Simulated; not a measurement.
# Pb4Ge4H4I4, r2SCAN: a self-consistent calculation at fixed positions

Program: an electronic-structure code (development build), plane waves with its own PAW datasets. The cell is a known structure type with other elements put in, then strained and with its atoms displaced. It was generated, and needn't be a real material.

## Input

Lengths are in Å, energies in eV and positions fractional. Keys for the starting density, mixing and convergence are left out.

```yaml
crystal:
  lattice:
    - [8.047911, 0.022081, 0.064415]
    - [0.011883, 4.301927, 0.047311]
    - [0.086215, 0.117666, 10.598895]
  atoms:
    - { symbol: Pb, position: [0.813699, 0.250864, 0.582781] }
    - { symbol: Pb, position: [0.684316, 0.758353, 0.081415] }
    - { symbol: Pb, position: [0.321101, 0.245907, 0.92254] }
    - { symbol: Pb, position: [0.178586, 0.748788, 0.418065] }
    - { symbol: Ge, position: [0.879504, 0.761831, 0.472994] }
    - { symbol: Ge, position: [0.620637, 0.246238, 0.972699] }
    - { symbol: Ge, position: [0.377186, 0.755191, 0.026679] }
    - { symbol: Ge, position: [0.120595, 0.254479, 0.527921] }
    - { symbol: H, position: [0.764331, 0.755768, 0.407564] }
    - { symbol: H, position: [0.745452, 0.255182, 0.908694] }
    - { symbol: H, position: [0.26268, 0.749708, 0.08709] }
    - { symbol: H, position: [0.238773, 0.253972, 0.588081] }
    - { symbol: I, position: [0.544187, 0.258875, 0.325066] }
    - { symbol: I, position: [0.953213, 0.747634, 0.822884] }
    - { symbol: I, position: [0.044582, 0.25396, 0.174113] }
    - { symbol: I, position: [0.451957, 0.744749, 0.675639] }
kpoints:
  mp_grid: { grid: [3, 4, 2], shift: [0.0, 0.0, 0.0] }
magnetization:
  spin_polarized: false
scf:
  occupations: { method: fermi_dirac }
  lower_state_search: "off"
hamiltonian:
  pseudopotentials: { kind: paw }
  xc: r2scan
basis:
  ecutwfc: 500
```

## Result

- Free energy: -95052.2444 eV per cell, -5940.7653 eV per atom (its zero depends on the PAW datasets)
- Energy extrapolated to zero smearing: -95052.1837 eV per cell
- Valence electrons: 184
- k-points at the start of the run: 14
- Spin: not polarised

Electrons near each atom are the smooth valence density's integral over a sphere (radii in Å: Pb 1.40, Ge 1.40, H 0.66, I 1.40). The spheres may overlap, only waves up to 11 Å⁻¹ are summed, and the values aren't ionic charges.

| Atom | Electrons |
|---|---|
| Pb 1 | 12.24 |
| Pb 2 | 12.23 |
| Pb 3 | 12.28 |
| Pb 4 | 12.27 |
| Ge 5 | 13.85 |
| Ge 6 | 13.81 |
| Ge 7 | 13.90 |
| Ge 8 | 13.83 |
| H 9 | 1.03 |
| H 10 | 0.98 |
| H 11 | 1.12 |
| H 12 | 1.05 |
| I 13 | 15.07 |
| I 14 | 15.07 |
| I 15 | 15.08 |
| I 16 | 15.07 |

Long-wave Fourier components of the smooth valence density, as its integral over the cell times exp(-iG·r), in electrons:

| h k l | d, Å | Re | Im |
|---|---|---|---|
| 0 0 1 | 10.596 | 0.19 | 0.07 |
| 1 0 0 | 8.047 | 0.08 | 0.13 |
| 1 0 1 | 6.459 | -27.8 | -0.29 |
| 1 0 -1 | 6.359 | -27.2 | 0.04 |
| 0 0 2 | 5.298 | 37.1 | -0.59 |
| 1 0 2 | 4.458 | 5.50 | -0.88 |
| 1 0 -2 | 4.393 | -6.02 | -0.10 |
| 0 1 0 | 4.301 | 0.12 | -0.02 |
| 2 0 0 | 4.024 | 15.9 | 0.73 |
| 0 1 1 | 4.016 | -15.6 | -0.29 |
| 0 1 -1 | 3.955 | 17.7 | -0.27 |
| 1 1 0 | 3.801 | 0.41 | 1.70 |
| 1 -1 0 | 3.785 | -0.08 | 0.14 |
| 2 0 1 | 3.782 | -29.6 | 0.55 |

This state isn't known to be the ground state.
